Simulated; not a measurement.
# DyC2Ni, PBE +U: a self-consistent calculation at fixed positions

Program: an electronic-structure code (development build), plane waves with its own PAW datasets. The cell is strained, with displaced atoms. It was generated, and needn't be a real material.

## Input

Lengths are in Å, energies in eV and positions fractional. Keys for the starting density, mixing and convergence are left out.

```yaml
crystal:
  lattice:
    - [-3.495806, 0.004613, 0.028413]
    - [-0.021154, -2.203621, 3.010685]
    - [-0.026985, 2.224486, 3.026253]
  atoms:
    - { symbol: Dy, position: [0.983096, 0.026665, 0.028306] }
    - { symbol: C, position: [0.521784, 0.118534, 0.436004] }
    - { symbol: C, position: [0.485727, 0.501781, 0.115351] }
    - { symbol: Ni, position: [0.502391, 0.616703, 0.617926] }
kpoints:
  mp_grid: { grid: [5, 5, 5], shift: [0.5, 0.0, 0.5] }
magnetization:
  spin_polarized: true
scf:
  occupations: { method: fermi_dirac }
hamiltonian:
  pseudopotentials: { kind: paw }
  xc: pbe
  hubbard:
    projectors: atomic
    sites:
      - { species: Dy, l: f, u_eff: 2.18 }
      - { species: Ni, l: d, u_eff: 4.61 }
basis:
  ecutwfc: 420
```

## Result

- Free energy: -16944.7671 eV per cell, -4236.1918 eV per atom (its zero depends on the PAW datasets)
- Energy extrapolated to zero smearing: -16944.7412 eV per cell
- Valence electrons: 46
- k-points at the start of the run: 63
- Spin: collinear
- Total spin moment of the cell: about 4.9 μB

Electrons near each atom are the smooth valence density's integral over a sphere (radii in Å: Dy 1.40, C 1.06, Ni 1.38). The spheres may overlap, only waves up to 11 Å⁻¹ are summed, and the values aren't ionic charges. The spin moments are the program's own, from other spheres that don't overlap.

| Atom | Electrons | Spin moment, μB |
|---|---|---|
| Dy 1 | 17.97 | 4.81 |
| C 2 | 4.05 | -0.01 |
| C 3 | 4.04 | -0.01 |
| Ni 4 | 18.81 | 0.02 |

Long-wave Fourier components of the smooth valence density, as its integral over the cell times exp(-iG·r), in electrons:

| h k l | d, Å | Re | Im |
|---|---|---|---|
| 0 0 1 | 3.582 | 2.53 | 4.58 |
| 0 1 0 | 3.559 | 2.22 | 5.71 |
| 1 0 0 | 3.495 | -6.08 | 1.84 |
| 0 1 1 | 3.018 | 9.14 | -15.6 |
| 1 0 1 | 2.516 | 20.1 | -7.73 |
| 1 1 0 | 2.503 | 20.5 | -7.51 |
| 1 0 -1 | 2.487 | 19.8 | 8.92 |
| 1 -1 0 | 2.485 | 19.9 | 10.2 |
| 1 1 1 | 2.303 | 11.5 | 7.60 |
| 1 -1 -1 | 2.266 | 10.1 | -5.79 |
| 0 1 -1 | 2.214 | 19.1 | 0.61 |
| 1 -1 1 | 1.873 | -0.68 | 1.24 |
| 1 1 -1 | 1.868 | -1.11 | 0.71 |
| 0 1 2 | 1.837 | 13.2 | 5.00 |

This state isn't known to be the ground state. An open f shell has many self-consistent states, and a run often ends in a higher one.
